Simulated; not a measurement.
# Li, a composed functional: a self-consistent calculation at fixed positions

Program: an electronic-structure code (development build), plane waves with its own PAW datasets. The system is an isolated atom, molecule or cluster in a periodic box.

## Input

Lengths are in Å, energies in eV and positions fractional. Keys for the starting density, mixing and convergence are left out.

```yaml
crystal:
  lattice:
    - [10.139103, 0.0, 0.0]
    - [0.0, 11.369608, 0.0]
    - [0.0, 0.0, 8.850765]
  atoms:
    - { symbol: Li, position: [0.586049, 0.246332, 0.138529] }
kpoints:
  mp_grid: { grid: [1, 1, 1], shift: [0.0, 0.0, 0.0] }
magnetization:
  spin_polarized: false
scf:
  occupations: { method: cold, width: 0.257 }
  lower_state_search: "off"
hamiltonian:
  pseudopotentials: { kind: paw }
  xc: { exchange: r2scan, correlation: pbesol }
basis:
  ecutwfc: 500
```

## Result

- Free energy: -203.7049 eV per cell, -203.7049 eV per atom (its zero depends on the PAW datasets)
- Energy extrapolated to zero smearing: -203.6768 eV per cell
- Valence electrons: 3
- k-points at the start of the run: 1
- Spin: not polarised

Electrons near each atom are the smooth valence density's integral over a sphere (radii in Å: Li 1.40). The spheres may overlap, only waves up to 11 Å⁻¹ are summed, and the values aren't ionic charges.

| Atom | Electrons |
|---|---|
| Li 1 | 2.17 |

Long-wave Fourier components of the smooth valence density, as its integral over the cell times exp(-iG·r), in electrons:

| h k l | d, Å | Re | Im |
|---|---|---|---|
| 0 1 0 | 11.370 | 0.06 | -2.74 |
| 1 0 0 | 10.139 | -2.30 | 1.38 |
| 0 0 1 | 8.851 | 1.66 | -1.97 |
| 1 1 0 | 7.567 | 1.24 | 2.17 |
| 1 -1 0 | 7.567 | -1.33 | -2.11 |
| 0 1 1 | 6.984 | -1.81 | -1.60 |
| 0 1 -1 | 6.984 | 1.88 | -1.51 |
| 1 0 1 | 6.668 | -0.38 | 2.35 |
| 1 0 -1 | 6.668 | -2.25 | -0.77 |
| 1 1 1 | 5.752 | 2.22 | 0.41 |
| 1 1 -1 | 5.752 | -0.78 | 2.12 |
| 1 -1 1 | 5.752 | -2.24 | -0.31 |
| 1 -1 -1 | 5.752 | 0.68 | -2.16 |
| 0 2 0 | 5.685 | -2.27 | -0.10 |

This state isn't known to be the ground state.
